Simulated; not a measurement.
# Fe2Cr4S8, a composed functional: a self-consistent calculation at fixed positions

Program: an electronic-structure code (development build), plane waves with its own PAW datasets. The cell matches entry 9012045 of the Crystallography Open Database, at 0.981 times its volume per atom.

## Input

Lengths are in Å, energies in eV and positions fractional. Keys for the starting density, mixing and convergence are left out.

```yaml
crystal:
  lattice:
    - [0.0, 4.966155, 4.966155]
    - [4.966155, 0.0, 4.966155]
    - [4.966155, 4.966155, 0.0]
  atoms:
    - { symbol: Fe, position: [0.0, 0.0, 0.0] }
    - { symbol: Fe, position: [0.25, 0.25, 0.25] }
    - { symbol: Cr, position: [0.625, 0.625, 0.625] }
    - { symbol: Cr, position: [0.125, 0.625, 0.625] }
    - { symbol: Cr, position: [0.625, 0.625, 0.125] }
    - { symbol: Cr, position: [0.625, 0.125, 0.625] }
    - { symbol: S, position: [0.385, 0.385, 0.385] }
    - { symbol: S, position: [0.405, 0.865, 0.865] }
    - { symbol: S, position: [0.385, 0.385, 0.845] }
    - { symbol: S, position: [0.865, 0.405, 0.865] }
    - { symbol: S, position: [0.845, 0.385, 0.385] }
    - { symbol: S, position: [0.865, 0.865, 0.865] }
    - { symbol: S, position: [0.385, 0.845, 0.385] }
    - { symbol: S, position: [0.865, 0.865, 0.405] }
kpoints:
  mp_grid: { grid: [3, 3, 3], shift: [0.0, 0.0, 0.0] }
magnetization:
  spin_polarized: false
scf:
  occupations: { method: gaussian, width: 0.0637 }
  lower_state_search: "off"
hamiltonian:
  pseudopotentials: { kind: paw }
  xc: { exchange: r2scan, correlation: pbesol }
total_charge: 1
basis:
  ecutwfc: 500
```

## Result

- Free energy: -29805.7837 eV per cell, -2128.9846 eV per atom (its zero depends on the PAW datasets)
- Energy extrapolated to zero smearing: -29805.7480 eV per cell
- Valence electrons: 135
- k-points at the start of the run: 4
- Spin: not polarised

Electrons near each atom are the smooth valence density's integral over a sphere (radii in Å: Fe 1.40, Cr 1.40, S 1.32). The spheres may overlap, only waves up to 11 Å⁻¹ are summed, and the values aren't ionic charges.

| Atom | Electrons |
|---|---|
| Fe 1 | 15.51 |
| Fe 2 | 15.51 |
| Cr 3 | 13.43 |
| Cr 4 | 13.43 |
| Cr 5 | 13.43 |
| Cr 6 | 13.43 |
| S 7 | 5.45 |
| S 8 | 5.45 |
| S 9 | 5.45 |
| S 10 | 5.45 |
| S 11 | 5.45 |
| S 12 | 5.45 |
| S 13 | 5.45 |
| S 14 | 5.45 |

Long-wave Fourier components of the smooth valence density, as its integral over the cell times exp(-iG·r), in electrons:

| h k l | d, Å | Re | Im |
|---|---|---|---|
| 0 0 1 | 5.734 | -5.54 | 5.54 |
| 0 1 0 | 5.734 | -5.54 | 5.54 |
| 1 0 0 | 5.734 | -5.54 | 5.54 |
| 1 1 1 | 5.734 | -5.54 | -5.54 |
| 0 1 -1 | 3.512 | 24.9 | 0.00 |
| 1 0 -1 | 3.512 | 24.9 | 0.00 |
| 1 1 2 | 3.512 | 24.9 | 0.00 |
| 1 2 1 | 3.512 | 24.9 | 0.00 |
| 1 -1 0 | 3.512 | 24.9 | 0.00 |
| 2 1 1 | 3.512 | 24.9 | 0.00 |
| 1 1 -1 | 2.995 | 24.1 | -24.1 |
| 1 2 0 | 2.995 | 24.1 | 24.1 |
| 2 1 0 | 2.995 | 24.1 | 24.1 |
| 2 2 1 | 2.995 | 24.1 | -24.1 |

This state isn't known to be the ground state.
